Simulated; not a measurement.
# SiSb, r2SCAN: a self-consistent calculation at fixed positions

Program: an electronic-structure code (development build), plane waves with its own PAW datasets. The cell is a known structure type with other elements put in, then strained and with its atoms displaced. It was generated, and needn't be a real material.

## Input

Lengths are in Å, energies in eV and positions fractional. Keys for the starting density, mixing and convergence are left out.

```yaml
crystal:
  lattice:
    - [3.527248, -0.067729, 0.031738]
    - [-0.067729, 3.632815, 0.0251]
    - [0.031738, 0.0251, 3.505907]
  atoms:
    - { symbol: Si, position: [0.938312, 0.116025, 0.889161] }
    - { symbol: Sb, position: [0.39971, 0.482411, 0.424457] }
kpoints:
  mp_grid: { grid: [5, 5, 5], shift: [0.5, 0.5, 0.0] }
magnetization:
  spin_polarized: false
scf:
  occupations: { method: fermi_dirac }
  lower_state_search: "off"
hamiltonian:
  pseudopotentials: { kind: paw }
  xc: r2scan
basis:
  ecutwfc: 500
```

## Result

- Free energy: -7136.6503 eV per cell, -3568.3251 eV per atom (its zero depends on the PAW datasets)
- Energy extrapolated to zero smearing: -7136.6272 eV per cell
- Valence electrons: 19
- k-points at the start of the run: 63
- Spin: not polarised

Electrons near each atom are the smooth valence density's integral over a sphere (radii in Å: Si 1.40, Sb 1.40). The spheres may overlap, only waves up to 11 Å⁻¹ are summed, and the values aren't ionic charges.

| Atom | Electrons |
|---|---|
| Si 1 | 3.05 |
| Sb 2 | 13.06 |

Long-wave Fourier components of the smooth valence density, as its integral over the cell times exp(-iG·r), in electrons:

| h k l | d, Å | Re | Im |
|---|---|---|---|
| 0 1 0 | 3.631 | -8.92 | -2.21 |
| 1 0 0 | 3.525 | -6.65 | -5.32 |
| 0 0 1 | 3.505 | -7.69 | -3.57 |
| 1 -1 0 | 2.579 | 6.94 | 4.34 |
| 0 1 1 | 2.540 | 6.88 | 4.18 |
| 1 0 1 | 2.509 | 3.60 | 7.14 |
| 0 1 -1 | 2.503 | 7.04 | -3.14 |
| 1 1 0 | 2.482 | 5.87 | 4.84 |
| 1 0 -1 | 2.463 | 7.68 | 1.00 |
| 1 -1 1 | 2.080 | -3.34 | -5.09 |
| 1 -1 -1 | 2.074 | -6.05 | -0.27 |
| 1 1 1 | 2.048 | -2.09 | -5.61 |
| 1 1 -1 | 2.004 | -5.64 | -1.45 |
| 0 2 0 | 1.815 | 4.95 | 1.26 |

This state isn't known to be the ground state.
